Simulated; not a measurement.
# MgF2, a composed functional: a self-consistent calculation at fixed positions

Program: an electronic-structure code (development build), plane waves with its own PAW datasets. The cell is a known structure type with other elements put in, then strained and with its atoms displaced. It was generated, and needn't be a real material.

## Input

Lengths are in Å, energies in eV and positions fractional. Keys for the starting density, mixing and convergence are left out.

```yaml
crystal:
  lattice:
    - [3.029382, 0.007399, -0.002117]
    - [-1.508283, 2.619986, 0.006439]
    - [-0.003498, 0.010263, 4.960719]
  atoms:
    - { symbol: Mg, position: [0.91915, 0.946983, 0.041063] }
    - { symbol: F, position: [0.396122, 0.6941, 0.763684] }
    - { symbol: F, position: [0.68195, 0.33242, 0.287827] }
kpoints:
  mp_grid: { grid: [5, 5, 2], shift: [0, 0, 0] }
magnetization:
  spin_polarized: false
scf:
  occupations: { method: fermi_dirac }
hamiltonian:
  pseudopotentials: { kind: paw }
  xc: { preset: r2scan0, exx: 0.081 }
basis:
  ecutwfc: 500
```

## Result

The hybrid ran on the mesh above. Its free energy and density were then corrected to a 7×7×4 mesh, by adding the change that an r2SCAN run showed between the two meshes.

- Free energy: -3549.4828 eV per cell, -1183.1609 eV per atom (its zero depends on the PAW datasets)
- Valence electrons: 24
- k-points at the start of the run: 26
- Spin: not polarised

Electrons near each atom are the smooth valence density's integral over a sphere (radii in Å: Mg 1.40, F 0.96). The spheres may overlap, only waves up to 11 Å⁻¹ are summed, and the values aren't ionic charges.

| Atom | Electrons |
|---|---|
| Mg 1 | 9.27 |
| F 2 | 6.71 |
| F 3 | 6.73 |

Long-wave Fourier components of the smooth valence density, as its integral over the cell times exp(-iG·r), in electrons:

| h k l | d, Å | Re | Im |
|---|---|---|---|
| 0 0 1 | 4.961 | 7.00 | -1.91 |
| 1 0 0 | 2.629 | -0.37 | 4.84 |
| 0 1 0 | 2.624 | 2.01 | 2.55 |
| 1 -1 0 | 2.618 | 2.06 | 1.91 |
| 0 0 2 | 2.480 | -3.52 | -0.14 |
| 1 0 1 | 2.324 | 13.1 | -1.45 |
| 0 1 1 | 2.323 | -1.61 | 2.48 |
| 1 0 -1 | 2.322 | -2.31 | 4.98 |
| 1 -1 -1 | 2.318 | 14.3 | 2.64 |
| 0 1 -1 | 2.315 | 13.8 | 4.19 |
| 1 -1 1 | 2.312 | -1.29 | 2.04 |
| 0 1 2 | 1.806 | 8.81 | -2.47 |
| 1 0 2 | 1.805 | 8.45 | -2.03 |
| 1 -1 -2 | 1.804 | 6.43 | 3.83 |

This state isn't known to be the ground state.
